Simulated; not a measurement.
# Br6Zn2, a composed functional: a self-consistent calculation at fixed positions

Program: an electronic-structure code (development build), plane waves with its own PAW datasets. The cell is a known structure type with other elements put in, at an estimated volume. It was generated, and needn't be a real material.

## Input

Lengths are in Å, energies in eV and positions fractional. Keys for the starting density, mixing and convergence are left out.

```yaml
crystal:
  lattice:
    - [3.291368, 5.676168, 0.0]
    - [3.291368, -5.676168, 0.0]
    - [2.362548, 0.0, -7.06584]
  atoms:
    - { symbol: Br, position: [0.7416, 0.7416, 0.7428] }
    - { symbol: Br, position: [0.2584, 0.2584, 0.2572] }
    - { symbol: Br, position: [0.42083, 0.10837, 0.7701] }
    - { symbol: Br, position: [0.89163, 0.57917, 0.2299] }
    - { symbol: Br, position: [0.57917, 0.89163, 0.2299] }
    - { symbol: Br, position: [0.10837, 0.42083, 0.7701] }
    - { symbol: Zn, position: [0.4523, 0.4523, 0.6622] }
    - { symbol: Zn, position: [0.5477, 0.5477, 0.3378] }
kpoints:
  mp_grid: { grid: [4, 4, 3], shift: [0.0, 0.0, 0.5] }
magnetization:
  spin_polarized: false
scf:
  occupations: { method: fermi_dirac, width: 0.0702 }
  lower_state_search: "off"
hamiltonian:
  pseudopotentials: { kind: paw }
  xc: { exchange: b88, correlation: none }
basis:
  ecutwfc: 420
```

## Result

- Free energy: -23067.5094 eV per cell, -2883.4387 eV per atom (its zero depends on the PAW datasets)
- Energy extrapolated to zero smearing: -23067.4203 eV per cell
- Valence electrons: 66
- k-points at the start of the run: 17
- Spin: not polarised

Electrons near each atom are the smooth valence density's integral over a sphere (radii in Å: Br 1.40, Zn 1.40). The spheres may overlap, only waves up to 11 Å⁻¹ are summed, and the values aren't ionic charges.

| Atom | Electrons |
|---|---|
| Br 1 | 6.07 |
| Br 2 | 6.07 |
| Br 3 | 6.07 |
| Br 4 | 6.07 |
| Br 5 | 6.07 |
| Br 6 | 6.07 |
| Zn 7 | 12.04 |
| Zn 8 | 12.04 |

Long-wave Fourier components of the smooth valence density, as its integral over the cell times exp(-iG·r), in electrons:

| h k l | d, Å | Re | Im |
|---|---|---|---|
| 0 0 1 | 7.066 | -9.08 | 0.00 |
| 1 -1 0 | 5.676 | 23.6 | 0.00 |
| 0 1 0 | 5.470 | -21.6 | 0.00 |
| 1 0 0 | 5.470 | -21.6 | 0.00 |
| 0 1 1 | 5.059 | 16.3 | 0.00 |
| 1 0 1 | 5.059 | 16.3 | 0.00 |
| 1 -1 1 | 4.425 | -11.5 | 0.00 |
| 1 -1 -1 | 4.425 | -11.5 | 0.00 |
| 0 1 -1 | 3.840 | 3.70 | 0.00 |
| 1 0 -1 | 3.840 | 3.70 | 0.00 |
| 0 0 2 | 3.533 | -29.4 | 0.00 |
| 0 1 2 | 3.434 | 6.69 | 0.00 |
| 1 0 2 | 3.434 | 6.69 | 0.00 |
| 1 1 1 | 3.263 | -18.9 | 0.00 |

This state isn't known to be the ground state.
